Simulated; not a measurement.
# C2PNOH8, r2SCAN: a self-consistent calculation at fixed positions

Program: an electronic-structure code (development build), plane waves with its own PAW datasets. The system is an isolated atom, molecule or cluster in a periodic box.

## Input

Lengths are in Å, energies in eV and positions fractional. Keys for the starting density, mixing and convergence are left out.

```yaml
crystal:
  lattice:
    - [11.997129, 0.0, 0.0]
    - [0.0, 10.596068, 0.0]
    - [0.0, 0.0, 10.822182]
  atoms:
    - { symbol: C, position: [0.586100081, 0.578800639, 0.535097777] }
    - { symbol: P, position: [0.549455628, 0.413349486, 0.511013862] }
    - { symbol: C, position: [0.420745142, 0.44380892, 0.426108143] }
    - { symbol: "N", position: [0.325069731, 0.44416842, 0.508417988] }
    - { symbol: O, position: [0.324864056, 0.554750738, 0.568631982] }
    - { symbol: H, position: [0.675135944, 0.585612862, 0.546633763] }
    - { symbol: H, position: [0.558055409, 0.632180925, 0.457477702] }
    - { symbol: H, position: [0.547102785, 0.612670871, 0.615996307] }
    - { symbol: H, position: [0.500634808, 0.396209001, 0.625071905] }
    - { symbol: H, position: [0.428924805, 0.529047437, 0.377677694] }
    - { symbol: H, position: [0.408611085, 0.367819075, 0.360134017] }
    - { symbol: H, position: [0.334537942, 0.374902971, 0.573325095] }
    - { symbol: H, position: [0.378747818, 0.545035157, 0.639865983] }
kpoints:
  mp_grid: { grid: [1, 1, 1], shift: [0.0, 0.0, 0.0] }
magnetization:
  spin_polarized: false
scf:
  occupations: { method: methfessel_paxton, width: 0.0199 }
  lower_state_search: "off"
hamiltonian:
  pseudopotentials: { kind: paw }
  xc: r2scan
basis:
  ecutwfc: 500
```

## Result

- Free energy: -2341.4305 eV per cell, -180.1100 eV per atom (its zero depends on the PAW datasets)
- Energy extrapolated to zero smearing: -2341.4305 eV per cell
- Valence electrons: 32
- k-points at the start of the run: 1
- Spin: not polarised

Electrons near each atom are the smooth valence density's integral over a sphere (radii in Å: C 1.06, P 1.39, N 1.02, O 0.95, H 0.66). The spheres may overlap, only waves up to 11 Å⁻¹ are summed, and the values aren't ionic charges.

| Atom | Electrons |
|---|---|
| C 1 | 4.63 |
| P 2 | 5.36 |
| C 3 | 4.74 |
| N 4 | 5.71 |
| O 5 | 6.03 |
| H 6 | 0.89 |
| H 7 | 0.90 |
| H 8 | 0.92 |
| H 9 | 0.80 |
| H 10 | 0.93 |
| H 11 | 0.89 |
| H 12 | 0.98 |
| H 13 | 0.97 |

Long-wave Fourier components of the smooth valence density, as its integral over the cell times exp(-iG·r), in electrons:

| h k l | d, Å | Re | Im |
|---|---|---|---|
| 1 0 0 | 11.997 | -22.0 | -8.95 |
| 0 0 1 | 10.822 | -28.1 | 3.15 |
| 0 1 0 | 10.596 | -27.1 | -1.28 |
| 1 0 1 | 8.036 | 20.0 | 6.33 |
| 1 0 -1 | 8.036 | 18.3 | 9.05 |
| 1 1 0 | 7.942 | 16.4 | 9.73 |
| 1 -1 0 | 7.942 | 20.3 | 7.13 |
| 0 1 1 | 7.571 | 21.9 | -1.67 |
| 0 1 -1 | 7.571 | 25.7 | 3.77 |
| 1 1 1 | 6.403 | -13.9 | -6.46 |
| 1 1 -1 | 6.403 | -14.5 | -10.2 |
| 1 -1 1 | 6.403 | -19.8 | -5.89 |
| 1 -1 -1 | 6.403 | -15.7 | -6.64 |
| 2 0 0 | 5.999 | 2.82 | 6.66 |

This state isn't known to be the ground state.
